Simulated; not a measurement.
# SnSe, HSE06 with spin-orbit coupling: a self-consistent calculation at fixed positions

Program: an electronic-structure code (development build), plane waves with its own PAW datasets. The cell is a known structure type with other elements put in, at an estimated volume. It was generated, and needn't be a real material.

## Input

Lengths are in Å, energies in eV and positions fractional. Keys for the starting density, mixing and convergence are left out.

```yaml
crystal:
  lattice:
    - [0.0, 3.078953, 3.078953]
    - [3.078953, 0.0, 3.078953]
    - [3.078953, 3.078953, 0.0]
  atoms:
    - { symbol: Sn, position: [0.0, 0.0, 0.0] }
    - { symbol: Se, position: [0.25, 0.25, 0.25] }
kpoints:
  mp_grid: { grid: [3, 3, 3], shift: [0, 0, 0] }
magnetization:
  noncollinear: true
  spin_orbit: true
scf:
  occupations: { method: fermi_dirac, width: 0.0941 }
hamiltonian:
  pseudopotentials: { kind: paw_fr }
  xc: hse06
basis:
  ecutwfc: 420
```

## Result

The hybrid ran on the mesh above. Its free energy and density were then corrected to a 5×5×5 mesh, by adding the change that a PBE run showed between the two meshes.

- Free energy: -11495.6614 eV per cell, -5747.8307 eV per atom (its zero depends on the PAW datasets)
- Valence electrons: 30
- k-points at the start of the run: 4
- Spin: spinor wavefunctions, with every site's spin moment under 0.01 μB

Electrons near each atom are the smooth valence density's integral over a sphere (radii in Å: Sn 1.40, Se 1.40). The spheres may overlap, only waves up to 11 Å⁻¹ are summed, and the values aren't ionic charges.

| Atom | Electrons |
|---|---|
| Sn 1 | 12.21 |
| Se 2 | 15.18 |

Long-wave Fourier components of the smooth valence density, as its integral over the cell times exp(-iG·r), in electrons:

| h k l | d, Å | Re | Im |
|---|---|---|---|
| 0 0 1 | 3.555 | 9.22 | -12.0 |
| 0 1 0 | 3.555 | 9.22 | -12.0 |
| 1 0 0 | 3.555 | 9.22 | -12.0 |
| 1 1 1 | 3.555 | 9.22 | 12.0 |
| 0 1 1 | 3.079 | -2.73 | 0.00 |
| 1 0 1 | 3.079 | -2.73 | 0.00 |
| 1 1 0 | 3.079 | -2.73 | 0.00 |
| 0 1 -1 | 2.177 | 14.3 | 0.00 |
| 1 0 -1 | 2.177 | 14.3 | 0.00 |
| 1 1 2 | 2.177 | 14.3 | 0.00 |
| 1 -1 0 | 2.177 | 14.3 | 0.00 |
| 1 2 1 | 2.177 | 14.3 | 0.00 |
| 2 1 1 | 2.177 | 14.3 | 0.00 |
| 0 1 2 | 1.857 | 4.71 | 7.16 |

This state isn't known to be the ground state.
